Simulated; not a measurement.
# BaAgSiH, r2SCAN: a self-consistent calculation at fixed positions

Program: an electronic-structure code (development build), plane waves with its own PAW datasets. The cell is a known structure type with other elements put in, at an estimated volume. It was generated, and needn't be a real material.

## Input

Lengths are in Å, energies in eV and positions fractional. Keys for the starting density, mixing and convergence are left out.

```yaml
crystal:
  lattice:
    - [2.215906, 3.838059, 0.0]
    - [-2.215906, 3.838059, 0.0]
    - [0.0, 0.0, 5.32047]
  atoms:
    - { symbol: Ba, position: [0.0, 0.0, 0.0] }
    - { symbol: Ag, position: [0.66667, 0.66666, 0.5395] }
    - { symbol: Si, position: [0.33333, 0.33334, 0.4551] }
    - { symbol: H, position: [0.66667, 0.66666, 0.8703] }
kpoints:
  mp_grid: { grid: [5, 5, 4], shift: [0.0, 0.0, 0.5] }
magnetization:
  spin_polarized: false
scf:
  occupations: { method: fermi_dirac }
  lower_state_search: "off"
hamiltonian:
  pseudopotentials: { kind: paw }
  xc: r2scan
basis:
  ecutwfc: 500
```

## Result

- Free energy: -14223.9941 eV per cell, -3555.9985 eV per atom (its zero depends on the PAW datasets)
- Energy extrapolated to zero smearing: -14223.9489 eV per cell
- Valence electrons: 34
- k-points at the start of the run: 14
- Spin: not polarised

Electrons near each atom are the smooth valence density's integral over a sphere (radii in Å: Ba 1.40, Ag 1.40, Si 1.40, H 0.66). The spheres may overlap, only waves up to 11 Å⁻¹ are summed, and the values aren't ionic charges.

| Atom | Electrons |
|---|---|
| Ba 1 | 7.35 |
| Ag 2 | 18.21 |
| Si 3 | 3.07 |
| H 4 | 0.67 |

Long-wave Fourier components of the smooth valence density, as its integral over the cell times exp(-iG·r), in electrons:

| h k l | d, Å | Re | Im |
|---|---|---|---|
| 0 0 1 | 5.321 | -11.3 | 3.93 |
| 0 1 0 | 3.838 | -3.71 | 11.8 |
| 1 0 0 | 3.838 | -3.71 | 11.8 |
| 1 1 0 | 3.838 | -3.71 | -11.8 |
| 0 1 1 | 3.113 | 6.68 | -11.1 |
| 0 1 -1 | 3.113 | 13.7 | -7.75 |
| 1 0 1 | 3.113 | 6.68 | -11.1 |
| 1 0 -1 | 3.113 | 13.7 | -7.75 |
| 1 1 1 | 3.113 | 13.7 | 7.75 |
| 1 1 -1 | 3.113 | 6.68 | 11.1 |
| 0 0 2 | 2.660 | 13.1 | -4.40 |
| 1 2 0 | 2.216 | 11.7 | 0.00 |
| 1 -1 0 | 2.216 | 11.7 | 0.00 |
| 2 1 0 | 2.216 | 11.7 | 0.00 |

This state isn't known to be the ground state.
